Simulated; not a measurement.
# CrLi2O2, HSE06: a self-consistent calculation at fixed positions

Program: an electronic-structure code (development build), plane waves with its own PAW datasets. The cell is a known structure type with other elements put in, at an estimated volume. It was generated, and needn't be a real material.

## Input

Lengths are in Å, energies in eV and positions fractional. Keys for the starting density, mixing and convergence are left out.

```yaml
crystal:
  lattice:
    - [0.0, 2.841097, 0.0]
    - [3.826637, 0.0, 0.0]
    - [1.913319, 1.420548, -4.613843]
  atoms:
    - { symbol: Cr, position: [0.0, 0.5, 0.0], spin: 3.0 }
    - { symbol: Li, position: [0.293, 0.793, 0.414], spin: 0.0 }
    - { symbol: Li, position: [0.707, 0.207, 0.586], spin: 0.0 }
    - { symbol: O, position: [0.356, 0.356, 0.288], spin: 0.0 }
    - { symbol: O, position: [0.644, 0.644, 0.712], spin: 0.0 }
kpoints:
  mp_grid: { grid: [4, 3, 2], shift: [0, 0, 0] }
magnetization:
  spin_polarized: true
scf:
  occupations: { method: fermi_dirac, width: 0.0116 }
hamiltonian:
  pseudopotentials: { kind: paw }
  xc: hse06
basis:
  ecutwfc: 420
```

## Result

The hybrid ran on the mesh above. Its free energy and density were then corrected to a 7×5×4 mesh, by adding the change that a PBE run showed between the two meshes.

- Free energy: -4925.1901 eV per cell, -985.0380 eV per atom (its zero depends on the PAW datasets)
- Valence electrons: 32
- k-points at the start of the run: 14
- Spin: collinear
- Total spin moment of the cell: about 4.0 μB

Electrons near each atom are the smooth valence density's integral over a sphere (radii in Å: Cr 1.40, Li 1.40, O 0.95). The spheres may overlap, only waves up to 11 Å⁻¹ are summed, and the values aren't ionic charges. The spin moments are the program's own, from other spheres that don't overlap.

| Atom | Electrons | Spin moment, μB |
|---|---|---|
| Cr 1 | 14.01 | 2.84 |
| Li 2 | 3.69 | 0.00 |
| Li 3 | 3.69 | 0.00 |
| O 4 | 5.82 | 0.05 |
| O 5 | 5.82 | 0.05 |

Long-wave Fourier components of the smooth valence density, as its integral over the cell times exp(-iG·r), in electrons:

| h k l | d, Å | Re | Im |
|---|---|---|---|
| 0 0 1 | 4.614 | 4.86 | 0.00 |
| 0 1 0 | 3.535 | -15.4 | 0.00 |
| 0 1 1 | 3.535 | -15.4 | 0.00 |
| 1 0 0 | 2.715 | 2.53 | 0.00 |
| 1 0 1 | 2.715 | 2.53 | 0.00 |
| 0 1 2 | 2.397 | -3.43 | 0.00 |
| 0 1 -1 | 2.397 | -3.43 | 0.00 |
| 0 0 2 | 2.307 | 2.85 | 0.00 |
| 1 1 1 | 2.281 | -3.71 | 0.00 |
| 1 -1 0 | 2.281 | -3.71 | 0.00 |
| 1 0 2 | 2.087 | 15.2 | 0.00 |
| 1 0 -1 | 2.087 | 15.2 | 0.00 |
| 1 1 0 | 2.045 | -5.76 | 0.00 |
| 1 1 2 | 2.045 | -5.76 | 0.00 |

This state isn't known to be the ground state. A hybrid can settle in a wrong state on a partly filled d or f shell, so these values are doubtful.
